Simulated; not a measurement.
# Ho7Br6, PBE: a self-consistent calculation at fixed positions

Program: an electronic-structure code (development build), plane waves with its own PAW datasets. The system is an isolated atom, molecule or cluster in a periodic box.

## Input

Lengths are in Å, energies in eV and positions fractional. Keys for the starting density, mixing and convergence are left out.

```yaml
crystal:
  lattice:
    - [15.040282, 0.0, 0.0]
    - [0.0, 17.606181, 0.0]
    - [0.0, 0.0, 15.845725]
  atoms:
    - { symbol: Ho, position: [0.443699267, 0.541277962, 0.43877849] }
    - { symbol: Br, position: [0.536498609, 0.614293848, 0.510877295] }
    - { symbol: Br, position: [0.407310291, 0.426781931, 0.382617561] }
    - { symbol: Ho, position: [0.319382609, 0.353909526, 0.309755615] }
    - { symbol: Ho, position: [0.570334897, 0.727163737, 0.563634171] }
    - { symbol: Br, position: [0.463201978, 0.459680988, 0.56956481] }
    - { symbol: Ho, position: [0.4280945, 0.346535442, 0.513125712] }
    - { symbol: Ho, position: [0.554228018, 0.533883749, 0.641741988] }
    - { symbol: Br, position: [0.337096962, 0.272836263, 0.441101422] }
    - { symbol: Br, position: [0.590893726, 0.644593376, 0.696851709] }
    - { symbol: Br, position: [0.588903078, 0.512789894, 0.359619935] }
    - { symbol: Ho, position: [0.680617391, 0.588444178, 0.429424068] }
    - { symbol: Ho, position: [0.553100358, 0.400380194, 0.303148291] }
kpoints:
  mp_grid: { grid: [1, 1, 1], shift: [0.0, 0.0, 0.0] }
magnetization:
  spin_polarized: false
scf:
  occupations: { method: fermi_dirac }
  lower_state_search: "off"
hamiltonian:
  pseudopotentials: { kind: paw }
  xc: pbe
basis:
  ecutwfc: 420
```

## Result

- Free energy: -95904.4179 eV per cell, -7377.2629 eV per atom (its zero depends on the PAW datasets)
- Energy extrapolated to zero smearing: -95902.3210 eV per cell
- Valence electrons: 189
- k-points at the start of the run: 1
- Spin: not polarised

Electrons near each atom are the smooth valence density's integral over a sphere (radii in Å: Ho 1.40, Br 1.40). The spheres may overlap, only waves up to 11 Å⁻¹ are summed, and the values aren't ionic charges.

| Atom | Electrons |
|---|---|
| Ho 1 | 19.90 |
| Br 2 | 7.10 |
| Br 3 | 7.08 |
| Ho 4 | 19.49 |
| Ho 5 | 19.41 |
| Br 6 | 6.91 |
| Ho 7 | 19.79 |
| Ho 8 | 19.82 |
| Br 9 | 6.55 |
| Br 10 | 6.53 |
| Br 11 | 6.90 |
| Ho 12 | 19.42 |
| Ho 13 | 19.39 |

Long-wave Fourier components of the smooth valence density, as its integral over the cell times exp(-iG·r), in electrons:

| h k l | d, Å | Re | Im |
|---|---|---|---|
| 0 1 0 | 17.606 | -131 | -5.53 |
| 0 0 1 | 15.846 | -135 | -31.9 |
| 1 0 0 | 15.040 | -146 | 4.05 |
| 0 1 1 | 11.778 | 53.9 | 20.9 |
| 0 1 -1 | 11.778 | 130 | -32.3 |
| 1 1 0 | 11.436 | 55.9 | -7.28 |
| 1 -1 0 | 11.436 | 151 | -6.99 |
| 1 0 1 | 10.909 | 87.9 | 9.76 |
| 1 0 -1 | 10.909 | 124 | -18.8 |
| 1 1 1 | 9.273 | -2.15 | 5.49 |
| 1 1 -1 | 9.273 | -72.7 | 17.2 |
| 1 -1 1 | 9.273 | -128 | -23.7 |
| 1 -1 -1 | 9.273 | -87.4 | 22.2 |
| 0 2 0 | 8.803 | 27.8 | 11.4 |

This state isn't known to be the ground state.
